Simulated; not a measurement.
# RhSi, r2SCAN: a self-consistent calculation at fixed positions

Program: an electronic-structure code (development build), plane waves with its own PAW datasets. The cell is a known structure type with other elements put in, then strained and with its atoms displaced. It was generated, and needn't be a real material.

## Input

Lengths are in Å, energies in eV and positions fractional. Keys for the starting density, mixing and convergence are left out.

```yaml
crystal:
  lattice:
    - [2.978988, 0.013802, -0.015892]
    - [0.013802, 2.959312, 0.005676]
    - [-0.015892, 0.005676, 2.962496]
  atoms:
    - { symbol: Rh, position: [0.518574, 0.445153, 0.499797] }
    - { symbol: Si, position: [0.050817, 0.957721, 0.045175] }
kpoints:
  mp_grid: { grid: [6, 6, 6], shift: [0.5, 0.5, 0.0] }
magnetization:
  spin_polarized: false
scf:
  occupations: { method: fermi_dirac }
  lower_state_search: "off"
hamiltonian:
  pseudopotentials: { kind: paw }
  xc: r2scan
basis:
  ecutwfc: 500
```

## Result

- Free energy: -7055.3464 eV per cell, -3527.6732 eV per atom (its zero depends on the PAW datasets)
- Energy extrapolated to zero smearing: -7055.3193 eV per cell
- Valence electrons: 21
- k-points at the start of the run: 108
- Spin: not polarised

Electrons near each atom are the smooth valence density's integral over a sphere (radii in Å: Rh 1.40, Si 1.40). The spheres may overlap, only waves up to 11 Å⁻¹ are summed, and the values aren't ionic charges.

| Atom | Electrons |
|---|---|
| Rh 1 | 16.65 |
| Si 2 | 3.68 |

Long-wave Fourier components of the smooth valence density, as the integral over the cell of the density times exp(-iG·r), in electrons:

| h k l | d, Å | Re | Im |
|---|---|---|---|
| 1 0 0 | 2.979 | -9.67 | 0.90 |
| 0 0 1 | 2.962 | -9.70 | -0.34 |
| 0 1 0 | 2.959 | -9.05 | -3.34 |
| 1 0 -1 | 2.112 | 7.26 | -0.85 |
| 1 1 0 | 2.109 | 7.09 | 1.62 |
| 0 1 1 | 2.098 | 6.79 | 2.42 |
| 1 -1 0 | 2.090 | 6.41 | -3.19 |
| 0 1 -1 | 2.090 | 6.75 | 2.42 |
| 1 0 1 | 2.089 | 7.09 | -0.85 |
| 1 1 -1 | 1.722 | -5.15 | -1.19 |
| 1 -1 -1 | 1.716 | -4.71 | 2.32 |
| 1 1 1 | 1.714 | -5.10 | -1.10 |
| 1 -1 1 | 1.699 | -4.58 | 2.35 |
| 2 0 0 | 1.489 | 3.43 | -0.75 |

This state isn't known to be the ground state.
